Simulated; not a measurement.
# BF4, PBE0: a self-consistent calculation at fixed positions

Program: an electronic-structure code (development build), plane waves with its own PAW datasets. The cell is a known structure type with other elements put in, at an estimated volume. It was generated, and needn't be a real material.

## Input

Lengths are in Å, energies in eV and positions fractional. Keys for the starting density, mixing and convergence are left out.

```yaml
crystal:
  lattice:
    - [-2.559742, 2.559742, 2.559742]
    - [2.559742, -2.559742, 2.559742]
    - [2.559742, 2.559742, -2.559742]
  atoms:
    - { symbol: B, position: [0.0, 0.0, 0.0] }
    - { symbol: F, position: [0.344, 0.344, 0.344] }
    - { symbol: F, position: [0.656, 0.0, 0.0] }
    - { symbol: F, position: [0.0, 0.0, 0.656] }
    - { symbol: F, position: [0.0, 0.656, 0.0] }
kpoints:
  mp_grid: { grid: [3, 3, 3], shift: [0, 0, 0] }
magnetization:
  spin_polarized: false
scf:
  occupations: { method: fermi_dirac, width: 0.0262 }
hamiltonian:
  pseudopotentials: { kind: paw }
  xc: pbe0
basis:
  ecutwfc: 420
```

## Result

The hybrid ran on the mesh above. Its free energy and density were then corrected to a 5×5×5 mesh, by adding the change that a PBE run showed between the two meshes.

- Free energy: -3385.8421 eV per cell, -677.1684 eV per atom (its zero depends on the PAW datasets)
- Valence electrons: 31
- k-points at the start of the run: 4
- Spin: not polarised

Electrons near each atom are the smooth valence density's integral over a sphere (radii in Å: B 1.15, F 0.96). The spheres may overlap, only waves up to 11 Å⁻¹ are summed, and the values aren't ionic charges.

| Atom | Electrons |
|---|---|
| B 1 | 4.09 |
| F 2 | 6.64 |
| F 3 | 6.64 |
| F 4 | 6.64 |
| F 5 | 6.64 |

Long-wave Fourier components of the smooth valence density, as its integral over the cell times exp(-iG·r), in electrons:

| h k l | d, Å | Re | Im |
|---|---|---|---|
| 0 0 1 | 3.620 | 6.49 | 0.00 |
| 0 1 0 | 3.620 | 6.49 | 0.00 |
| 0 1 -1 | 3.620 | 6.49 | 0.00 |
| 1 0 0 | 3.620 | 6.49 | 0.00 |
| 1 0 -1 | 3.620 | 6.49 | 0.00 |
| 1 -1 0 | 3.620 | 6.49 | 0.00 |
| 1 1 -1 | 2.560 | -10.1 | 0.00 |
| 1 -1 1 | 2.560 | -10.1 | 0.00 |
| 1 -1 -1 | 2.560 | -10.1 | 0.00 |
| 0 1 1 | 2.090 | -1.58 | 10.7 |
| 0 1 -2 | 2.090 | -1.58 | 10.7 |
| 1 0 1 | 2.090 | -1.58 | 10.7 |
| 1 0 -2 | 2.090 | -1.58 | 10.7 |
| 1 -2 0 | 2.090 | -1.58 | 10.7 |

This state isn't known to be the ground state.
